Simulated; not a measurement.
# Cu2Ga2S4, revPBE +U: a self-consistent calculation at fixed positions

Program: an electronic-structure code (development build), plane waves with its own PAW datasets. The cell is strained, with displaced atoms. It was generated, and needn't be a real material.

## Input

Lengths are in Å, energies in eV and positions fractional. Keys for the starting density, mixing and convergence are left out.

```yaml
crystal:
  lattice:
    - [-0.01528, 5.346848, 0.028628]
    - [5.100698, -0.01528, -0.062159]
    - [2.603578, 2.63775, -5.567916]
  atoms:
    - { symbol: Cu, position: [0.946734, 0.018801, 0.989588] }
    - { symbol: Cu, position: [0.727592, 0.263317, 0.469074] }
    - { symbol: Ga, position: [0.479827, 0.54519, 0.005354] }
    - { symbol: Ga, position: [0.21404, 0.730193, 0.537949] }
    - { symbol: S, position: [0.440439, 0.419268, 0.757787] }
    - { symbol: S, position: [0.653, 0.096097, 0.256853] }
    - { symbol: S, position: [0.840776, 0.848717, 0.730675] }
    - { symbol: S, position: [0.163226, 0.626887, 0.245816] }
kpoints:
  mp_grid: { grid: [4, 4, 3], shift: [0.5, 0.0, 0.5] }
magnetization:
  spin_polarized: true
scf:
  occupations: { method: fermi_dirac }
hamiltonian:
  pseudopotentials: { kind: paw }
  xc: revpbe
  hubbard:
    projectors: all-electron-ortho-atomic
    sites: [{ species: Cu, l: d, u_eff: 1.73 }]
basis:
  ecutwfc: 420
```

## Result

- Free energy: -24451.0767 eV per cell, -3056.3846 eV per atom (its zero depends on the PAW datasets)
- Energy extrapolated to zero smearing: -24451.0766 eV per cell
- Valence electrons: 88
- k-points at the start of the run: 24
- Spin: collinear, with every site's spin moment under 0.01 μB

Electrons near each atom are the smooth valence density's integral over a sphere (radii in Å: Cu 1.40, Ga 1.40, S 1.32). The spheres may overlap, only waves up to 11 Å⁻¹ are summed, and the values aren't ionic charges.

| Atom | Electrons |
|---|---|
| Cu 1 | 18.61 |
| Cu 2 | 18.80 |
| Ga 3 | 12.91 |
| Ga 4 | 12.21 |
| S 5 | 5.54 |
| S 6 | 5.68 |
| S 7 | 5.65 |
| S 8 | 5.60 |

Long-wave Fourier components of the smooth valence density, as the integral over the cell of the density times exp(-iG·r), in electrons:

| h k l | d, Å | Re | Im |
|---|---|---|---|
| 0 0 1 | 5.550 | 0.22 | -0.04 |
| 1 0 0 | 4.836 | 3.22 | 12.3 |
| 1 0 1 | 4.798 | 7.95 | -1.78 |
| 0 1 1 | 4.675 | 1.96 | 6.27 |
| 0 1 0 | 4.594 | 2.88 | -3.04 |
| 1 -1 0 | 3.701 | -1.66 | 8.13 |
| 1 1 1 | 3.680 | 1.02 | -2.76 |
| 1 -1 -1 | 3.114 | 43.4 | 1.93 |
| 1 1 2 | 3.080 | 43.9 | -1.48 |
| 1 0 -1 | 3.057 | 1.58 | -3.71 |
| 1 1 0 | 3.053 | 47.9 | 15.7 |
| 1 -1 1 | 3.046 | 45.2 | 25.9 |
| 0 1 2 | 3.028 | 15.2 | -3.82 |
| 1 0 2 | 3.028 | -4.07 | 8.04 |

This state isn't known to be the ground state.
